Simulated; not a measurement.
# Mg8F15N, r2SCAN: a self-consistent calculation at fixed positions

Program: an electronic-structure code (development build), plane waves with its own PAW datasets. The cell is a crystal's, with a point defect. It was generated, and needn't be a real material.

## Input

Lengths are in Å, energies in eV and positions fractional. Keys for the starting density, mixing and convergence are left out.

```yaml
crystal:
  lattice:
    - [4.58641609, 4.58641609, 0.0]
    - [-4.58641609, 4.58641609, 0.0]
    - [0.0, 0.0, 6.05406924]
  atoms:
    - { symbol: Mg, position: [0.0, 0.00579229, 0.007388125] }
    - { symbol: Mg, position: [0.0, 0.00579229, 0.492611875] }
    - { symbol: Mg, position: [0.5, 0.5, 0.0] }
    - { symbol: Mg, position: [0.5, 0.5, 0.5] }
    - { symbol: Mg, position: [0.5, 0.0, 0.25] }
    - { symbol: Mg, position: [0.5, 0.0, 0.75] }
    - { symbol: Mg, position: [0.0, 0.5, 0.25] }
    - { symbol: Mg, position: [0.0, 0.490994194, 0.75] }
    - { symbol: F, position: [0.304, 0.0, 0.0] }
    - { symbol: F, position: [0.304, 0.0, 0.5] }
    - { symbol: F, position: [0.804, 0.5, 0.0] }
    - { symbol: F, position: [0.804, 0.5, 0.5] }
    - { symbol: F, position: [0.696, 0.0, 0.0] }
    - { symbol: F, position: [0.696, 0.0, 0.5] }
    - { symbol: F, position: [0.196, 0.5, 0.0] }
    - { symbol: F, position: [0.196, 0.5, 0.5] }
    - { symbol: F, position: [0.5, 0.696, 0.25] }
    - { symbol: F, position: [0.5, 0.696, 0.75] }
    - { symbol: F, position: [0.0, 0.196, 0.25] }
    - { symbol: F, position: [0.0, 0.196, 0.75] }
    - { symbol: F, position: [0.5, 0.304, 0.25] }
    - { symbol: F, position: [0.5, 0.304, 0.75] }
    - { symbol: F, position: [0.0, 0.804, 0.25] }
    - { symbol: "N", position: [0.0, 0.804, 0.75], spin: 2.0 }
kpoints:
  mp_grid: { grid: [3, 3, 3], shift: [0.5, 0.5, 0.5] }
magnetization:
  spin_polarized: true
scf:
  occupations: { method: gaussian, width: 0.0204 }
hamiltonian:
  pseudopotentials: { kind: paw }
  xc: r2scan
basis:
  ecutwfc: 500
```

## Result

- Free energy: -27981.9451 eV per cell, -1165.9144 eV per atom (its zero depends on the PAW datasets)
- Energy extrapolated to zero smearing: -27981.9451 eV per cell
- Valence electrons: 190
- k-points at the start of the run: 8
- Spin: collinear
- Total spin moment of the cell: about 2.0 μB

Electrons near each atom are the smooth valence density's integral over a sphere (radii in Å: Mg 1.40, F 0.96, N 1.02). The spheres may overlap, only waves up to 11 Å⁻¹ are summed, and the values aren't ionic charges. The spin moments are the program's own, from other spheres that don't overlap.

| Atom | Electrons | Spin moment, μB |
|---|---|---|
| Mg 1 | 10.08 | 0.01 |
| Mg 2 | 10.08 | 0.01 |
| Mg 3 | 9.99 | 0.00 |
| Mg 4 | 9.99 | 0.00 |
| Mg 5 | 9.99 | 0.00 |
| Mg 6 | 9.99 | 0.00 |
| Mg 7 | 9.98 | 0.00 |
| Mg 8 | 10.15 | 0.00 |
| F 9 | 6.81 | 0.01 |
| F 10 | 6.81 | 0.01 |
| F 11 | 6.82 | 0.01 |
| F 12 | 6.82 | 0.01 |
| F 13 | 6.81 | 0.01 |
| F 14 | 6.81 | 0.01 |
| F 15 | 6.82 | 0.01 |
| F 16 | 6.82 | 0.01 |
| F 17 | 6.82 | 0.00 |
| F 18 | 6.82 | 0.00 |
| F 19 | 6.83 | 0.00 |
| F 20 | 6.83 | 0.00 |
| F 21 | 6.82 | 0.00 |
| F 22 | 6.82 | 0.00 |
| F 23 | 6.82 | 0.01 |
| N 24 | 4.56 | 1.38 |

Long-wave Fourier components of the smooth valence density, as its integral over the cell times exp(-iG·r), in electrons:

| h k l | d, Å | Re | Im |
|---|---|---|---|
| 0 1 0 | 6.486 | -0.73 | -3.10 |
| 1 0 0 | 6.486 | -2.03 | 0.00 |
| 0 0 1 | 6.054 | 0.00 | -2.81 |
| 1 1 0 | 4.586 | -0.72 | -3.05 |
| 1 -1 0 | 4.586 | -0.72 | 3.05 |
| 0 1 1 | 4.426 | 2.45 | -1.46 |
| 0 1 -1 | 4.426 | -2.45 | 1.46 |
| 1 0 1 | 4.426 | 0.00 | -2.77 |
| 1 0 -1 | 4.426 | 0.00 | 2.77 |
| 1 1 1 | 3.656 | 2.42 | -1.42 |
| 1 1 -1 | 3.656 | -2.42 | 1.42 |
| 1 -1 1 | 3.656 | -2.42 | -1.42 |
| 1 -1 -1 | 3.656 | 2.42 | 1.42 |
| 0 2 0 | 3.243 | 70.2 | -1.71 |

This state isn't known to be the ground state.
